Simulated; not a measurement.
# Cd6P4, PBEsol: a self-consistent calculation at fixed positions

Program: an electronic-structure code (development build), plane waves with its own PAW datasets. The cell is a known structure type with other elements put in, then strained and with its atoms displaced. It was generated, and needn't be a real material.

## Input

Lengths are in Å, energies in eV and positions fractional. Keys for the starting density, mixing and convergence are left out.

```yaml
crystal:
  lattice:
    - [6.117729, -0.016699, -0.075781]
    - [-0.016699, 6.397378, -0.127748]
    - [-0.075781, -0.127748, 6.065007]
  atoms:
    - { symbol: Cd, position: [0.054414, 0.523991, 0.55247] }
    - { symbol: Cd, position: [0.952821, 0.448871, 0.985181] }
    - { symbol: Cd, position: [0.492868, 0.984279, 0.518672] }
    - { symbol: Cd, position: [0.958472, 0.989571, 0.488575] }
    - { symbol: Cd, position: [0.529225, 0.048136, 0.03638] }
    - { symbol: Cd, position: [0.504667, 0.498075, 0.034607] }
    - { symbol: P, position: [0.299862, 0.284388, 0.221336] }
    - { symbol: P, position: [0.269667, 0.746624, 0.735069] }
    - { symbol: P, position: [0.730848, 0.830709, 0.261401] }
    - { symbol: P, position: [0.761872, 0.271207, 0.8011] }
kpoints:
  mp_grid: { grid: [3, 3, 3], shift: [0.5, 0.5, 0.0] }
magnetization:
  spin_polarized: false
scf:
  occupations: { method: gaussian, width: 0.0629 }
  lower_state_search: "off"
hamiltonian:
  pseudopotentials: { kind: paw }
  xc: pbesol
basis:
  ecutwfc: 420
```

## Result

- Free energy: -52057.0943 eV per cell, -5205.7094 eV per atom (its zero depends on the PAW datasets)
- Energy extrapolated to zero smearing: -52057.0943 eV per cell
- Valence electrons: 140
- k-points at the start of the run: 14
- Spin: not polarised

Electrons near each atom are the smooth valence density's integral over a sphere (radii in Å: Cd 1.40, P 1.39). The spheres may overlap, only waves up to 11 Å⁻¹ are summed, and the values aren't ionic charges.

| Atom | Electrons |
|---|---|
| Cd 1 | 18.89 |
| Cd 2 | 19.23 |
| Cd 3 | 18.90 |
| Cd 4 | 18.92 |
| Cd 5 | 19.06 |
| Cd 6 | 19.00 |
| P 7 | 4.70 |
| P 8 | 4.64 |
| P 9 | 4.96 |
| P 10 | 5.42 |

Long-wave Fourier components of the smooth valence density, as its integral over the cell times exp(-iG·r), in electrons:

| h k l | d, Å | Re | Im |
|---|---|---|---|
| 0 1 0 | 6.393 | 0.69 | -5.98 |
| 1 0 0 | 6.116 | -4.04 | 6.97 |
| 0 0 1 | 6.060 | 1.48 | 0.20 |
| 0 1 -1 | 4.491 | -31.6 | -9.89 |
| 1 -1 0 | 4.433 | -32.9 | 6.77 |
| 1 1 0 | 4.406 | -25.6 | 10.3 |
| 1 0 -1 | 4.360 | -32.5 | -1.45 |
| 0 1 1 | 4.311 | -35.1 | -24.2 |
| 1 0 1 | 4.252 | -26.7 | 21.7 |
| 1 1 -1 | 3.645 | -0.69 | -12.5 |
| 1 -1 1 | 3.596 | -1.16 | -26.7 |
| 1 -1 -1 | 3.560 | -0.60 | 9.36 |
| 1 1 1 | 3.487 | 6.41 | -10.6 |
| 0 2 0 | 3.197 | 70.6 | 4.35 |

This state isn't known to be the ground state.
